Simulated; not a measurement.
# O4Os2Ge4Zr2, PBE +U: a self-consistent calculation at fixed positions

Program: an electronic-structure code (development build), plane waves with its own PAW datasets. The cell is a stack of two films. It was generated, and needn't be a real material.

## Input

Lengths are in Å, energies in eV and positions fractional. Keys for the starting density, mixing and convergence are left out.

```yaml
crystal:
  lattice:
    - [3.520147, -0.009225, 0.047098]
    - [-0.011018, 3.958951, -0.058337]
    - [0.163803, -0.169885, 12.136114]
  atoms:
    - { symbol: O, position: [0.908928, 0.363895, 0.026385] }
    - { symbol: O, position: [0.356411, 0.236946, 0.206661] }
    - { symbol: O, position: [0.844458, 0.764092, 0.165514] }
    - { symbol: O, position: [0.390527, 0.893041, 0.349951] }
    - { symbol: Os, position: [0.898348, 0.084972, 0.276957] }
    - { symbol: Os, position: [0.408854, 0.557036, 0.100829] }
    - { symbol: Ge, position: [0.136668, 0.485612, 0.465052] }
    - { symbol: Ge, position: [0.655421, 0.003018, 0.469153] }
    - { symbol: Zr, position: [0.177578, 0.993916, 0.646366] }
    - { symbol: Zr, position: [0.65407, 0.977586, 0.90042] }
    - { symbol: Ge, position: [0.175777, 0.499625, 0.846562] }
    - { symbol: Ge, position: [0.658635, 0.51756, 0.705971] }
kpoints:
  mp_grid: { grid: [5, 5, 2], shift: [0.5, 0.5, 0.5] }
magnetization:
  spin_polarized: false
scf:
  occupations: { method: fermi_dirac }
  lower_state_search: "off"
hamiltonian:
  pseudopotentials: { kind: paw }
  xc: pbe
  hubbard:
    projectors: all-electron-ortho-atomic
    sites: [{ species: Os, l: d, u_eff: 3.53 }]
basis:
  ecutwfc: 420
```

## Result

- Free energy: -50572.7371 eV per cell, -4214.3948 eV per atom (its zero depends on the PAW datasets)
- Energy extrapolated to zero smearing: -50572.6446 eV per cell
- Valence electrons: 136
- k-points at the start of the run: 25
- Spin: not polarised

Electrons near each atom are the smooth valence density's integral over a sphere (radii in Å: O 0.95, Os 1.40, Ge 1.40, Zr 1.40). The spheres may overlap, only waves up to 11 Å⁻¹ are summed, and the values aren't ionic charges.

| Atom | Electrons |
|---|---|
| O 1 | 5.63 |
| O 2 | 5.84 |
| O 3 | 5.82 |
| O 4 | 5.76 |
| Os 5 | 15.41 |
| Os 6 | 15.28 |
| Ge 7 | 12.98 |
| Ge 8 | 13.74 |
| Zr 9 | 10.19 |
| Zr 10 | 10.05 |
| Ge 11 | 13.36 |
| Ge 12 | 13.33 |

Eigenvalues of the Hubbard occupation matrices (for one spin):

- Os 5 5d: 0.33 0.39 0.74 0.89 0.90
- Os 6 5d: 0.33 0.41 0.63 0.90 0.92

Long-wave Fourier components of the smooth valence density, as its integral over the cell times exp(-iG·r), in electrons:

| h k l | d, Å | Re | Im |
|---|---|---|---|
| 0 0 1 | 12.129 | -3.54 | -6.34 |
| 0 0 2 | 6.064 | -4.43 | 2.26 |
| 0 0 3 | 4.043 | -13.3 | -8.70 |
| 0 1 0 | 3.958 | -6.09 | -1.08 |
| 0 1 -1 | 3.795 | -12.9 | 16.5 |
| 0 1 1 | 3.731 | -20.8 | -14.1 |
| 1 0 0 | 3.519 | -1.13 | -0.06 |
| 1 0 1 | 3.404 | -1.93 | -2.50 |
| 0 1 -2 | 3.359 | -5.83 | -9.27 |
| 1 0 -1 | 3.356 | -4.44 | 1.50 |
| 0 1 2 | 3.272 | 0.59 | 11.9 |
| 1 0 2 | 3.080 | -0.71 | 3.88 |
| 0 0 4 | 3.032 | -0.64 | 14.4 |
| 1 0 -2 | 3.009 | -2.56 | -8.91 |

This state isn't known to be the ground state.
